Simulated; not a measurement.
# Zn2F4, a composed functional: a self-consistent calculation at fixed positions

Program: an electronic-structure code (development build), plane waves with its own PAW datasets. The cell matches entry 2103615 of the Crystallography Open Database, at 1.034 times its volume per atom.

## Input

Lengths are in Å, energies in eV and positions fractional. Keys for the starting density, mixing and convergence are left out.

```yaml
crystal:
  lattice:
    - [4.756798, 0.0, 0.0]
    - [0.0, 4.756798, 0.0]
    - [0.0, 0.0, 3.168906]
  atoms:
    - { symbol: Zn, position: [0.0, 0.0, 0.0] }
    - { symbol: Zn, position: [0.5, 0.5, 0.5] }
    - { symbol: F, position: [0.3035, 0.3035, 0.0] }
    - { symbol: F, position: [0.1965, 0.8035, 0.5] }
    - { symbol: F, position: [0.6965, 0.6965, 0.0] }
    - { symbol: F, position: [0.8035, 0.1965, 0.5] }
kpoints:
  mp_grid: { grid: [4, 4, 6], shift: [0.0, 0.0, 0.0] }
magnetization:
  spin_polarized: false
scf:
  occupations: { method: fermi_dirac }
  lower_state_search: "off"
hamiltonian:
  pseudopotentials: { kind: paw }
  xc: { exchange: r2scan, correlation: pbe }
basis:
  ecutwfc: 500
```

## Result

- Free energy: -9893.1997 eV per cell, -1648.8666 eV per atom (its zero depends on the PAW datasets)
- Energy extrapolated to zero smearing: -9893.1997 eV per cell
- Valence electrons: 52
- k-points at the start of the run: 24
- Spin: not polarised

Electrons near each atom are the smooth valence density's integral over a sphere (radii in Å: Zn 1.40, F 0.96). The spheres may overlap, only waves up to 11 Å⁻¹ are summed, and the values aren't ionic charges.

| Atom | Electrons |
|---|---|
| Zn 1 | 11.43 |
| Zn 2 | 11.43 |
| F 3 | 6.78 |
| F 4 | 6.78 |
| F 5 | 6.78 |
| F 6 | 6.78 |

Long-wave Fourier components of the smooth valence density, as its integral over the cell times exp(-iG·r), in electrons:

| h k l | d, Å | Re | Im |
|---|---|---|---|
| 1 1 0 | 3.364 | 20.1 | 0.00 |
| 1 -1 0 | 3.364 | 20.1 | 0.00 |
| 0 1 1 | 2.637 | 8.92 | 0.00 |
| 0 1 -1 | 2.637 | 8.92 | 0.00 |
| 1 0 1 | 2.637 | 8.92 | 0.00 |
| 1 0 -1 | 2.637 | 8.92 | 0.00 |
| 1 1 1 | 2.307 | -16.5 | 0.00 |
| 1 1 -1 | 2.307 | -16.5 | 0.00 |
| 1 -1 1 | 2.307 | 16.5 | 0.00 |
| 1 -1 -1 | 2.307 | 16.5 | 0.00 |
| 1 2 0 | 2.127 | 10.1 | 0.00 |
| 1 -2 0 | 2.127 | -10.1 | 0.00 |
| 2 1 0 | 2.127 | 10.1 | 0.00 |
| 2 -1 0 | 2.127 | -10.1 | 0.00 |

This state isn't known to be the ground state.
